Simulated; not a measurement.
# I2Ag6S4, PBE: a self-consistent calculation at fixed positions

Program: an electronic-structure code (development build), plane waves with its own PAW datasets. The cell is a known structure type with other elements put in, then strained and with its atoms displaced. It was generated, and needn't be a real material.

## Input

Lengths are in Å, energies in eV and positions fractional. Keys for the starting density, mixing and convergence are left out.

```yaml
crystal:
  lattice:
    - [0.011642, 4.344924, -0.011603]
    - [8.210162, -2.150518, 0.001032]
    - [3.437419, 0.03111, -8.247702]
  atoms:
    - { symbol: I, position: [0.094895, 0.287153, 0.951831] }
    - { symbol: I, position: [0.889519, 0.722827, 0.043127] }
    - { symbol: Ag, position: [0.598265, 0.155937, 0.379556] }
    - { symbol: Ag, position: [0.383335, 0.786105, 0.643647] }
    - { symbol: S, position: [0.502255, 0.042007, 0.793688] }
    - { symbol: S, position: [0.536014, 0.968665, 0.22361] }
    - { symbol: Ag, position: [0.128686, 0.122035, 0.59867] }
    - { symbol: Ag, position: [0.92735, 0.87229, 0.406757] }
    - { symbol: S, position: [0.189723, 0.386782, 0.325211] }
    - { symbol: S, position: [0.777909, 0.590932, 0.646356] }
    - { symbol: Ag, position: [0.718368, 0.393154, 0.525385] }
    - { symbol: Ag, position: [0.290801, 0.643398, 0.454803] }
kpoints:
  mp_grid: { grid: [4, 3, 3], shift: [0.5, 0.0, 0.5] }
magnetization:
  spin_polarized: false
scf:
  occupations: { method: fermi_dirac }
  lower_state_search: "off"
hamiltonian:
  pseudopotentials: { kind: paw }
  xc: pbe
basis:
  ecutwfc: 420
```

## Result

- Free energy: -64173.6068 eV per cell, -5347.8006 eV per atom (its zero depends on the PAW datasets)
- Energy extrapolated to zero smearing: -64173.4089 eV per cell
- Valence electrons: 172
- k-points at the start of the run: 18
- Spin: not polarised

Electrons near each atom are the smooth valence density's integral over a sphere (radii in Å: I 1.40, Ag 1.40, S 1.32). The spheres may overlap, only waves up to 11 Å⁻¹ are summed, and the values aren't ionic charges.

| Atom | Electrons |
|---|---|
| I 1 | 14.90 |
| I 2 | 14.90 |
| Ag 3 | 18.05 |
| Ag 4 | 18.05 |
| S 5 | 5.01 |
| S 6 | 5.14 |
| Ag 7 | 18.06 |
| Ag 8 | 18.13 |
| S 9 | 5.09 |
| S 10 | 5.35 |
| Ag 11 | 18.16 |
| Ag 12 | 18.19 |

Long-wave Fourier components of the smooth valence density, as its integral over the cell times exp(-iG·r), in electrons:

| h k l | d, Å | Re | Im |
|---|---|---|---|
| 0 0 1 | 8.246 | -61.3 | -0.09 |
| 0 1 0 | 7.582 | 9.62 | 5.09 |
| 0 1 1 | 7.110 | -3.47 | -5.72 |
| 0 1 -1 | 4.744 | -6.79 | -0.36 |
| 0 1 2 | 4.403 | -4.38 | 3.62 |
| 1 0 0 | 4.180 | 8.27 | -3.33 |
| 1 -1 0 | 4.174 | -6.89 | -2.28 |
| 0 0 2 | 4.123 | 46.2 | 4.22 |
| 0 2 1 | 4.095 | -6.84 | 2.49 |
| 1 0 1 | 3.908 | 34.8 | 1.75 |
| 1 -1 -1 | 3.885 | 21.5 | 4.12 |
| 0 2 0 | 3.791 | -32.2 | -5.79 |
| 1 -1 1 | 3.581 | 10.2 | 7.53 |
| 1 0 -1 | 3.571 | 2.43 | 4.27 |

This state isn't known to be the ground state.
